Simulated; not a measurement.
# Bi2Pb2TeS3, PBE: a self-consistent calculation at fixed positions

Program: an electronic-structure code (development build), plane waves with its own PAW datasets. The cell is a crystal's, with a point defect. It was generated, and needn't be a real material.

## Input

Lengths are in Å, energies in eV and positions fractional. Keys for the starting density, mixing and convergence are left out.

```yaml
crystal:
  lattice:
    - [2.110207, 3.794716, 0.00064]
    - [-2.33367, 3.923733, -0.050105]
    - [0.201927, -0.11364, 17.010691]
  atoms:
    - { symbol: Bi, position: [0.004956, 0.984071, 0.190479] }
    - { symbol: Bi, position: [0.993463, 0.013755, 0.805799] }
    - { symbol: Pb, position: [0.343004, 0.321267, 0.600694] }
    - { symbol: Pb, position: [0.665561, 0.675274, 0.398748] }
    - { symbol: Te, position: [0.666309, 0.674773, 0.085551] }
    - { symbol: S, position: [0.314975, 0.356606, 0.294723] }
    - { symbol: S, position: [0.662541, 0.665915, 0.698014] }
    - { symbol: S, position: [0.015278, 0.972917, 0.504517] }
kpoints:
  mp_grid: { grid: [5, 5, 1], shift: [0.0, 0.5, 0.5] }
magnetization:
  spin_polarized: false
scf:
  occupations: { method: cold, width: 0.0202 }
  lower_state_search: "off"
hamiltonian:
  pseudopotentials: { kind: paw }
  xc: pbe
basis:
  ecutwfc: 420
```

## Result

- Free energy: -58293.2789 eV per cell, -7286.6599 eV per atom (its zero depends on the PAW datasets)
- Energy extrapolated to zero smearing: -58293.2789 eV per cell
- Valence electrons: 92
- k-points at the start of the run: 13
- Spin: not polarised

Electrons near each atom are the smooth valence density's integral over a sphere (radii in Å: Bi 1.40, Pb 1.40, Te 1.40, S 1.32). The spheres may overlap, only waves up to 11 Å⁻¹ are summed, and the values aren't ionic charges.

| Atom | Electrons |
|---|---|
| Bi 1 | 12.59 |
| Bi 2 | 12.53 |
| Pb 3 | 11.79 |
| Pb 4 | 11.77 |
| Te 5 | 14.02 |
| S 6 | 5.15 |
| S 7 | 5.10 |
| S 8 | 5.17 |

Long-wave Fourier components of the smooth valence density, as its integral over the cell times exp(-iG·r), in electrons:

| h k l | d, Å | Re | Im |
|---|---|---|---|
| 0 0 1 | 17.006 | -7.50 | -7.85 |
| 0 0 2 | 8.503 | -9.24 | -14.2 |
| 0 0 3 | 5.669 | -11.8 | -13.2 |
| 0 0 4 | 4.252 | -13.3 | -10.2 |
| 0 1 0 | 3.945 | 5.74 | 11.1 |
| 0 1 -1 | 3.866 | -4.23 | 4.54 |
| 1 1 0 | 3.854 | 3.87 | -8.79 |
| 0 1 1 | 3.821 | 17.3 | 11.3 |
| 1 1 -1 | 3.769 | 13.5 | -11.7 |
| 1 0 0 | 3.753 | 4.28 | 9.32 |
| 1 1 1 | 3.749 | -0.24 | -4.78 |
| 1 0 1 | 3.675 | 14.2 | 10.6 |
| 1 0 -1 | 3.655 | -0.35 | 5.87 |
| 0 1 -2 | 3.616 | -9.79 | 1.49 |

This state isn't known to be the ground state.
